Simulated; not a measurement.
# S8P8, a composed functional: a self-consistent calculation at fixed positions

Program: an electronic-structure code (development build), plane waves with its own PAW datasets. The cell is disordered. It was generated, and needn't be a real material.

## Input

Lengths are in Å, energies in eV and positions fractional. Keys for the starting density, mixing and convergence are left out.

```yaml
crystal:
  lattice:
    - [7.660022, 1.075958, -0.396059]
    - [-0.842089, 6.788615, 0.299124]
    - [0.339756, 0.050328, 7.805738]
  atoms:
    - { symbol: S, position: [0.558929, 0.486559, 0.076915] }
    - { symbol: S, position: [0.883767, 0.256592, 0.147404] }
    - { symbol: P, position: [0.102684, 0.976788, 0.601203] }
    - { symbol: P, position: [0.664736, 0.736735, 0.535004] }
    - { symbol: P, position: [0.37568, 0.493268, 0.414491] }
    - { symbol: P, position: [0.161631, 0.553356, 0.095271] }
    - { symbol: S, position: [0.108476, 0.971981, 0.97302] }
    - { symbol: S, position: [0.884158, 0.576626, 0.826312] }
    - { symbol: S, position: [0.99346, 0.441327, 0.476746] }
    - { symbol: S, position: [0.593073, 0.925347, 0.162649] }
    - { symbol: S, position: [0.273141, 0.112838, 0.282144] }
    - { symbol: S, position: [0.944811, 0.827345, 0.289674] }
    - { symbol: P, position: [0.754006, 0.066358, 0.83303] }
    - { symbol: P, position: [0.435237, 0.81019, 0.832356] }
    - { symbol: P, position: [0.324356, 0.38602, 0.786765] }
    - { symbol: P, position: [0.675163, 0.180484, 0.463979] }
kpoints:
  mp_grid: { grid: [3, 3, 3], shift: [0.0, 0.0, 0.5] }
magnetization:
  spin_polarized: false
scf:
  occupations: { method: fermi_dirac }
  lower_state_search: "off"
hamiltonian:
  pseudopotentials: { kind: paw }
  xc: { exchange: slater, correlation: none }
basis:
  ecutwfc: 420
```

## Result

- Free energy: -12220.4354 eV per cell, -763.7772 eV per atom (its zero depends on the PAW datasets)
- Energy extrapolated to zero smearing: -12220.1847 eV per cell
- Valence electrons: 88
- k-points at the start of the run: 14
- Spin: not polarised

Electrons near each atom are the smooth valence density's integral over a sphere (radii in Å: S 1.32, P 1.39). The spheres may overlap, only waves up to 11 Å⁻¹ are summed, and the values aren't ionic charges.

| Atom | Electrons |
|---|---|
| S 1 | 4.76 |
| S 2 | 4.76 |
| P 3 | 3.63 |
| P 4 | 3.70 |
| P 5 | 3.71 |
| P 6 | 3.66 |
| S 7 | 4.80 |
| S 8 | 4.74 |
| S 9 | 4.74 |
| S 10 | 4.76 |
| S 11 | 4.76 |
| S 12 | 4.78 |
| P 13 | 3.65 |
| P 14 | 3.69 |
| P 15 | 3.66 |
| P 16 | 3.65 |

Long-wave Fourier components of the smooth valence density, as its integral over the cell times exp(-iG·r), in electrons:

| h k l | d, Å | Re | Im |
|---|---|---|---|
| 0 0 1 | 7.805 | 4.05 | -7.22 |
| 1 0 0 | 7.744 | 4.97 | 2.40 |
| 0 1 0 | 6.840 | 0.85 | 0.95 |
| 1 0 -1 | 5.519 | -1.11 | -0.37 |
| 1 0 1 | 5.476 | -1.52 | -1.12 |
| 0 1 1 | 5.262 | -2.35 | -0.65 |
| 1 1 0 | 5.163 | -0.07 | 0.05 |
| 1 -1 0 | 5.091 | 2.84 | 2.27 |
| 0 1 -1 | 5.034 | 5.16 | 3.95 |
| 1 1 1 | 4.364 | 6.74 | -2.13 |
| 1 -1 -1 | 4.341 | -1.30 | 0.75 |
| 1 1 -1 | 4.251 | 3.71 | -2.28 |
| 1 -1 1 | 4.191 | -0.63 | -0.33 |
| 0 0 2 | 3.903 | 0.31 | 1.74 |

This state isn't known to be the ground state.
